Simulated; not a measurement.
# Sn2Al2Sr3, RPBE: a self-consistent calculation at fixed positions

Program: an electronic-structure code (development build), plane waves with its own PAW datasets. The cell is a crystal's, with a point defect. It was generated, and needn't be a real material.

## Input

Lengths are in Å, energies in eV and positions fractional. Keys for the starting density, mixing and convergence are left out.

```yaml
crystal:
  lattice:
    - [-0.063826, 0.018363, 4.894369]
    - [4.478474, 0.073951, -0.057642]
    - [2.435076, 10.100972, -2.439245]
  atoms:
    - { symbol: Sn, position: [0.367756, 0.667039, 0.717232] }
    - { symbol: Al, position: [0.635866, 0.369756, 0.280708] }
    - { symbol: Sn, position: [0.428291, 0.059084, 0.866997] }
    - { symbol: Al, position: [0.608782, 0.925169, 0.146484] }
    - { symbol: Sr, position: [0.002399, 0.52319, 0.986788] }
    - { symbol: Sr, position: [0.196014, 0.845495, 0.361175] }
    - { symbol: Sr, position: [0.816163, 0.2029, 0.647323] }
kpoints:
  mp_grid: { grid: [4, 4, 2], shift: [0.5, 0.0, 0.5] }
magnetization:
  spin_polarized: false
scf:
  occupations: { method: fermi_dirac }
  lower_state_search: "off"
hamiltonian:
  pseudopotentials: { kind: paw }
  xc: rpbe
basis:
  ecutwfc: 420
```

## Result

- Free energy: -23801.5314 eV per cell, -3400.2188 eV per atom (its zero depends on the PAW datasets)
- Energy extrapolated to zero smearing: -23801.4810 eV per cell
- Valence electrons: 64
- k-points at the start of the run: 16
- Spin: not polarised

Electrons near each atom are the smooth valence density's integral over a sphere (radii in Å: Sn 1.40, Al 1.40, Sr 1.40). The spheres may overlap, only waves up to 11 Å⁻¹ are summed, and the values aren't ionic charges.

| Atom | Electrons |
|---|---|
| Sn 1 | 12.43 |
| Al 2 | 1.97 |
| Sn 3 | 12.46 |
| Al 4 | 2.00 |
| Sr 5 | 8.01 |
| Sr 6 | 8.02 |
| Sr 7 | 8.06 |

Long-wave Fourier components of the smooth valence density, as its integral over the cell times exp(-iG·r), in electrons:

| h k l | d, Å | Re | Im |
|---|---|---|---|
| 0 0 1 | 10.069 | 5.01 | 19.1 |
| 0 0 2 | 5.034 | -9.87 | 7.00 |
| 1 0 0 | 4.763 | -7.63 | -10.9 |
| 1 0 -1 | 4.746 | -5.39 | 10.6 |
| 0 1 1 | 4.400 | 1.06 | -2.36 |
| 0 1 0 | 4.339 | 4.02 | 5.04 |
| 1 0 1 | 3.969 | 1.43 | -11.8 |
| 1 0 -2 | 3.939 | 0.35 | 10.5 |
| 0 1 2 | 3.782 | -5.15 | 5.22 |
| 0 1 -1 | 3.668 | -2.91 | -2.90 |
| 0 0 3 | 3.356 | 12.2 | -1.06 |
| 1 -1 -1 | 3.346 | 5.10 | 2.49 |
| 1 1 0 | 3.260 | 4.80 | -3.56 |
| 1 -1 -2 | 3.194 | -17.7 | -2.64 |

This state isn't known to be the ground state.
